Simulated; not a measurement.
# Ca2H2Br2, r2SCAN: a self-consistent calculation at fixed positions

Program: an electronic-structure code (development build), plane waves with its own PAW datasets. The cell is a slab in vacuum. It was generated, and needn't be a real material.

## Input

Lengths are in Å, energies in eV and positions fractional. Keys for the starting density, mixing and convergence are left out.

```yaml
crystal:
  lattice:
    - [8.08579, 0.0, 0.0]
    - [-0.014246, -3.933189, 0.0]
    - [0.0, 0.0, 18.85876887]
  atoms:
    - { symbol: Ca, position: [0.153429, 0.526612, 0.54338034] }
    - { symbol: Ca, position: [0.886302, 0.991448, 0.4620146] }
    - { symbol: H, position: [0.001194, 0.013232, 0.54928129] }
    - { symbol: H, position: [0.000184, 0.476651, 0.45502228] }
    - { symbol: Br, position: [0.667229, 0.501404, 0.53479123] }
    - { symbol: Br, position: [0.338685, 0.950636, 0.45071871] }
kpoints:
  mp_grid: { grid: [3, 5, 1], shift: [0.5, 0.5, 0.0] }
magnetization:
  spin_polarized: false
scf:
  occupations: { method: fermi_dirac }
  lower_state_search: "off"
hamiltonian:
  pseudopotentials: { kind: paw }
  xc: r2scan
efield:
  axis: 3
  dipole_correction: true
  amplitude: 0.089
basis:
  ecutwfc: 500
```

## Result

- Free energy: -9267.1009 eV per cell, -1544.5168 eV per atom (its zero depends on the PAW datasets)
- Energy extrapolated to zero smearing: -9267.1009 eV per cell
- Valence electrons: 36
- k-points at the start of the run: 8
- Spin: not polarised

Electrons near each atom are the smooth valence density's integral over a sphere (radii in Å: Ca 1.40, H 0.66, Br 1.40). The spheres may overlap, only waves up to 11 Å⁻¹ are summed, and the values aren't ionic charges.

| Atom | Electrons |
|---|---|
| Ca 1 | 8.39 |
| Ca 2 | 8.49 |
| H 3 | 0.71 |
| H 4 | 0.71 |
| Br 5 | 6.09 |
| Br 6 | 6.08 |

Long-wave Fourier components of the smooth valence density, as the integral over the cell of the density times exp(-iG·r), in electrons:

| h k l | d, Å | Re | Im |
|---|---|---|---|
| 0 0 1 | 18.859 | -34.1 | -0.30 |
| 0 0 2 | 9.429 | 29.0 | 0.48 |
| 1 0 0 | 8.086 | 7.16 | -1.28 |
| 1 0 1 | 7.431 | -6.77 | 1.22 |
| 1 0 -1 | 7.431 | -7.06 | 0.89 |
| 0 0 3 | 6.286 | -21.7 | -0.48 |
| 1 0 2 | 6.138 | 5.67 | -0.64 |
| 1 0 -2 | 6.138 | 6.71 | -0.22 |
| 1 0 3 | 4.963 | -3.80 | -0.31 |
| 1 0 -3 | 4.963 | -6.25 | -0.47 |
| 0 0 4 | 4.715 | 13.7 | 0.34 |
| 1 0 4 | 4.073 | 1.34 | 1.39 |
| 1 0 -4 | 4.073 | 5.67 | 0.97 |
| 2 0 0 | 4.043 | -3.57 | 0.43 |

This state isn't known to be the ground state.
